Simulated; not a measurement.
# Mn3Te3P2Sr2Ag2, PBE: a self-consistent calculation at fixed positions

Program: an electronic-structure code (development build), plane waves with its own PAW datasets. The cell is a stack of two films. It was generated, and needn't be a real material.

## Input

Lengths are in Å, energies in eV and positions fractional. Keys for the starting density, mixing and convergence are left out.

```yaml
crystal:
  lattice:
    - [4.417093, -0.03553, 0.036632]
    - [-2.239317, 3.804283, 0.035104]
    - [0.162263, 0.273228, 19.561019]
  atoms:
    - { symbol: Mn, position: [0.834044, 0.349912, 0.145209] }
    - { symbol: Mn, position: [0.177447, 0.018346, 0.30667] }
    - { symbol: Mn, position: [0.520783, 0.683892, 0.473317] }
    - { symbol: Te, position: [0.135289, 0.02822, 0.049715] }
    - { symbol: Te, position: [0.494945, 0.704702, 0.216721] }
    - { symbol: Te, position: [0.904086, 0.452249, 0.394949] }
    - { symbol: P, position: [0.268334, 0.216613, 0.92593] }
    - { symbol: P, position: [0.576452, 0.897212, 0.699866] }
    - { symbol: Sr, position: [0.897377, 0.524116, 0.804513] }
    - { symbol: Sr, position: [0.935385, 0.548417, 0.579519] }
    - { symbol: Ag, position: [0.170161, 0.149696, 0.702564] }
    - { symbol: Ag, position: [0.54023, 0.864879, 0.925907] }
kpoints:
  mp_grid: { grid: [5, 5, 1], shift: [0.5, 0.5, 0.0] }
magnetization:
  spin_polarized: false
scf:
  occupations: { method: fermi_dirac }
  lower_state_search: "off"
hamiltonian:
  pseudopotentials: { kind: paw }
  xc: pbe
basis:
  ecutwfc: 420
```

## Result

- Free energy: -56411.4128 eV per cell, -4700.9511 eV per atom (its zero depends on the PAW datasets)
- Energy extrapolated to zero smearing: -56410.9459 eV per cell
- Valence electrons: 161
- k-points at the start of the run: 13
- Spin: not polarised

Electrons near each atom are the smooth valence density's integral over a sphere (radii in Å: Mn 1.40, Te 1.40, P 1.39, Sr 1.40, Ag 1.40). The spheres may overlap, only waves up to 11 Å⁻¹ are summed, and the values aren't ionic charges.

| Atom | Electrons |
|---|---|
| Mn 1 | 13.92 |
| Mn 2 | 13.89 |
| Mn 3 | 14.01 |
| Te 4 | 13.99 |
| Te 5 | 14.00 |
| Te 6 | 14.02 |
| P 7 | 4.55 |
| P 8 | 4.59 |
| Sr 9 | 8.02 |
| Sr 10 | 8.02 |
| Ag 11 | 18.27 |
| Ag 12 | 18.14 |

Long-wave Fourier components of the smooth valence density, as its integral over the cell times exp(-iG·r), in electrons:

| h k l | d, Å | Re | Im |
|---|---|---|---|
| 0 0 1 | 19.553 | 3.93 | -11.0 |
| 0 0 2 | 9.777 | -5.98 | 3.31 |
| 0 0 3 | 6.518 | 6.00 | -6.57 |
| 0 0 4 | 4.888 | 2.03 | 28.7 |
| 0 0 5 | 3.911 | -19.2 | 6.78 |
| 1 -1 0 | 3.842 | 2.22 | 4.38 |
| 1 0 0 | 3.787 | 4.97 | -5.89 |
| 0 1 0 | 3.785 | 6.63 | 6.33 |
| 1 -1 1 | 3.770 | -5.48 | 11.9 |
| 1 -1 -1 | 3.770 | -0.78 | -4.60 |
| 1 0 1 | 3.738 | -1.06 | -0.83 |
| 0 1 1 | 3.736 | 28.4 | 4.42 |
| 1 0 -1 | 3.699 | -11.8 | -1.39 |
| 0 1 -1 | 3.697 | 18.0 | -12.0 |

This state isn't known to be the ground state.
